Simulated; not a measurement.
# Li3YTl2Sn2Lu2Ag2, a composed functional: a self-consistent calculation at fixed positions

Program: an electronic-structure code (development build), plane waves with its own PAW datasets. The cell is a stack of two films. It was generated, and needn't be a real material.

## Input

Lengths are in Å, energies in eV and positions fractional. Keys for the starting density, mixing and convergence are left out.

```yaml
crystal:
  lattice:
    - [4.624966, 0.004609, 0.006411]
    - [-2.316472, -4.048686, 0.016741]
    - [0.020966, -0.075321, 15.161948]
  atoms:
    - { symbol: Li, position: [0.99061, 0.104864, 0.360741] }
    - { symbol: Li, position: [0.626243, 0.391362, 0.22345] }
    - { symbol: Li, position: [0.252904, 0.717926, 0.303444] }
    - { symbol: "Y", position: [0.381921, 0.830314, 0.069877] }
    - { symbol: Tl, position: [0.961925, 0.073682, 0.189523] }
    - { symbol: Tl, position: [0.632546, 0.392407, 0.424293] }
    - { symbol: Sn, position: [0.812471, 0.634989, 0.926577] }
    - { symbol: Sn, position: [0.464649, 0.972714, 0.676531] }
    - { symbol: Lu, position: [0.103722, 0.366002, 0.792769] }
    - { symbol: Lu, position: [0.144304, 0.293482, 0.538923] }
    - { symbol: Ag, position: [0.808303, 0.630257, 0.637127] }
    - { symbol: Ag, position: [0.461331, 0.971228, 0.876439] }
kpoints:
  mp_grid: { grid: [5, 5, 2], shift: [0.5, 0.0, 0.0] }
magnetization:
  spin_polarized: false
scf:
  occupations: { method: fermi_dirac }
  lower_state_search: "off"
hamiltonian:
  pseudopotentials: { kind: paw }
  xc: { exchange: b88, correlation: lyp }
basis:
  ecutwfc: 420
```

## Result

- Free energy: -84226.8860 eV per cell, -7018.9072 eV per atom (its zero depends on the PAW datasets)
- Energy extrapolated to zero smearing: -84226.7780 eV per cell
- Valence electrons: 162
- k-points at the start of the run: 26
- Spin: not polarised

Electrons near each atom are the smooth valence density's integral over a sphere (radii in Å: Li 1.40, Y 1.40, Tl 1.40, Sn 1.40, Lu 1.40, Ag 1.40). The spheres may overlap, only waves up to 11 Å⁻¹ are summed, and the values aren't ionic charges.

| Atom | Electrons |
|---|---|
| Li 1 | 2.86 |
| Li 2 | 2.76 |
| Li 3 | 2.55 |
| Y 4 | 8.79 |
| Tl 5 | 11.49 |
| Tl 6 | 11.47 |
| Sn 7 | 12.39 |
| Sn 8 | 12.45 |
| Lu 9 | 22.85 |
| Lu 10 | 22.86 |
| Ag 11 | 18.23 |
| Ag 12 | 18.30 |

Long-wave Fourier components of the smooth valence density, as its integral over the cell times exp(-iG·r), in electrons:

| h k l | d, Å | Re | Im |
|---|---|---|---|
| 0 0 1 | 15.161 | -9.28 | 45.2 |
| 0 0 2 | 7.581 | -2.57 | -1.21 |
| 0 0 3 | 5.054 | -21.2 | 17.6 |
| 0 1 0 | 4.046 | -6.76 | -14.9 |
| 1 -1 0 | 4.019 | -3.29 | 10.3 |
| 1 0 0 | 4.012 | 10.9 | -6.31 |
| 0 1 1 | 3.919 | 18.7 | 13.7 |
| 0 1 -1 | 3.900 | 19.5 | 34.2 |
| 1 -1 -1 | 3.887 | -16.2 | 14.8 |
| 1 0 1 | 3.885 | -3.55 | 2.88 |
| 1 -1 1 | 3.882 | -27.8 | -13.8 |
| 1 0 -1 | 3.872 | -18.7 | -0.29 |
| 0 0 4 | 3.790 | -17.2 | -0.31 |
| 0 1 2 | 3.584 | 0.47 | -2.83 |

This state isn't known to be the ground state.
